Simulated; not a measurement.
# Cu2Cr2S4, PBE: a self-consistent calculation at fixed positions

Program: an electronic-structure code (development build), plane waves with its own PAW datasets. The cell is a slab in vacuum. It was generated, and needn't be a real material.

## Input

Lengths are in Å, energies in eV and positions fractional. Keys for the starting density, mixing and convergence are left out.

```yaml
crystal:
  lattice:
    - [3.428945, 0.0, 0.0]
    - [-1.670083, -6.669953, 0.0]
    - [0.0, 0.0, 13.633632]
  atoms:
    - { symbol: Cu, position: [0.309169, 0.42997, 0.068616] }
    - { symbol: Cu, position: [0.716528, 0.3521, 0.282418] }
    - { symbol: Cr, position: [0.046662, 0.976737, 0.033336] }
    - { symbol: Cr, position: [0.492926, 0.893929, 0.238892] }
    - { symbol: S, position: [0.501517, 0.81306, 0.083344] }
    - { symbol: S, position: [0.854245, 0.688995, 0.295551] }
    - { symbol: S, position: [0.143007, 0.132303, 0.177005] }
    - { symbol: S, position: [0.544504, 0.054924, 0.392151] }
kpoints:
  mp_grid: { grid: [5, 3, 1], shift: [0.0, 0.0, 0.0] }
magnetization:
  spin_polarized: false
scf:
  occupations: { method: fermi_dirac }
  lower_state_search: "off"
hamiltonian:
  pseudopotentials: { kind: paw }
  xc: pbe
basis:
  ecutwfc: 420
```

## Result

- Free energy: -23611.3046 eV per cell, -2951.4131 eV per atom (its zero depends on the PAW datasets)
- Energy extrapolated to zero smearing: -23611.1222 eV per cell
- Valence electrons: 90
- k-points at the start of the run: 8
- Spin: not polarised

Electrons near each atom are the smooth valence density's integral over a sphere (radii in Å: Cu 1.40, Cr 1.40, S 1.32). The spheres may overlap, only waves up to 11 Å⁻¹ are summed, and the values aren't ionic charges.

| Atom | Electrons |
|---|---|
| Cu 1 | 18.04 |
| Cu 2 | 18.28 |
| Cr 3 | 13.70 |
| Cr 4 | 13.71 |
| S 5 | 5.77 |
| S 6 | 5.35 |
| S 7 | 5.44 |
| S 8 | 5.08 |

Long-wave Fourier components of the smooth valence density, as the integral over the cell of the density times exp(-iG·r), in electrons:

| h k l | d, Å | Re | Im |
|---|---|---|---|
| 0 0 1 | 13.634 | 28.8 | -59.8 |
| 0 0 2 | 6.817 | -9.44 | -14.2 |
| 0 1 0 | 6.670 | 3.93 | -8.27 |
| 0 1 1 | 5.991 | -6.19 | 0.24 |
| 0 1 -1 | 5.991 | 6.80 | 1.05 |
| 0 1 2 | 4.767 | 3.92 | 3.22 |
| 0 1 -2 | 4.767 | 0.26 | 1.45 |
| 0 0 3 | 4.545 | 21.9 | -2.52 |
| 0 1 3 | 3.756 | -5.40 | -1.69 |
| 0 1 -3 | 3.756 | -3.32 | -7.81 |
| 0 0 4 | 3.408 | 20.6 | -32.5 |
| 0 2 0 | 3.335 | 14.9 | 33.9 |
| 1 0 0 | 3.326 | -11.3 | -1.65 |
| 1 -1 0 | 3.316 | 2.30 | 0.40 |

This state isn't known to be the ground state. Spin polarisation was switched off, and a magnetic state may lie much lower.
